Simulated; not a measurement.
# HoP, PBE: a self-consistent calculation at fixed positions

Program: an electronic-structure code (development build), plane waves with its own PAW datasets. The cell matches entry 1537718 of the Crystallography Open Database, at 0.995 times its volume per atom.

## Input

Lengths are in Å, energies in eV and positions fractional. Keys for the starting density, mixing and convergence are left out.

```yaml
crystal:
  lattice:
    - [0.0, 2.805607, 2.805607]
    - [2.805607, 0.0, 2.805607]
    - [2.805607, 2.805607, 0.0]
  atoms:
    - { symbol: Ho, position: [0.0, 0.0, 0.0] }
    - { symbol: P, position: [0.5, 0.5, 0.5] }
kpoints:
  mp_grid: { grid: [6, 6, 6], shift: [0.0, 0.0, 0.0] }
magnetization:
  spin_polarized: false
scf:
  occupations: { method: fermi_dirac }
  lower_state_search: "off"
hamiltonian:
  pseudopotentials: { kind: paw }
  xc: pbe
basis:
  ecutwfc: 420
```

## Result

- Free energy: -12075.3899 eV per cell, -6037.6950 eV per atom (its zero depends on the PAW datasets)
- Energy extrapolated to zero smearing: -12075.0635 eV per cell
- Valence electrons: 26
- k-points at the start of the run: 16
- Spin: not polarised

Electrons near each atom are the smooth valence density's integral over a sphere (radii in Å: Ho 1.40, P 1.39). The spheres may overlap, only waves up to 11 Å⁻¹ are summed, and the values aren't ionic charges.

| Atom | Electrons |
|---|---|
| Ho 1 | 18.96 |
| P 2 | 4.59 |

Long-wave Fourier components of the smooth valence density, as its integral over the cell times exp(-iG·r), in electrons:

| h k l | d, Å | Re | Im |
|---|---|---|---|
| 0 1 0 | 3.240 | 12.1 | 0.00 |
| 1 0 0 | 3.240 | 12.1 | 0.00 |
| 0 0 1 | 3.240 | 12.1 | 0.00 |
| 1 1 1 | 3.240 | 12.1 | 0.00 |
| 0 1 1 | 2.806 | 14.5 | 0.00 |
| 1 0 1 | 2.806 | 14.5 | 0.00 |
| 1 1 0 | 2.806 | 14.5 | 0.00 |
| 1 -1 0 | 1.984 | 9.54 | 0.00 |
| 0 1 -1 | 1.984 | 9.54 | 0.00 |
| 1 0 -1 | 1.984 | 9.54 | 0.00 |
| 1 1 2 | 1.984 | 9.54 | 0.00 |
| 1 2 1 | 1.984 | 9.54 | 0.00 |
| 2 1 1 | 1.984 | 9.54 | 0.00 |
| 1 -1 1 | 1.692 | 7.53 | 0.00 |

This state isn't known to be the ground state.
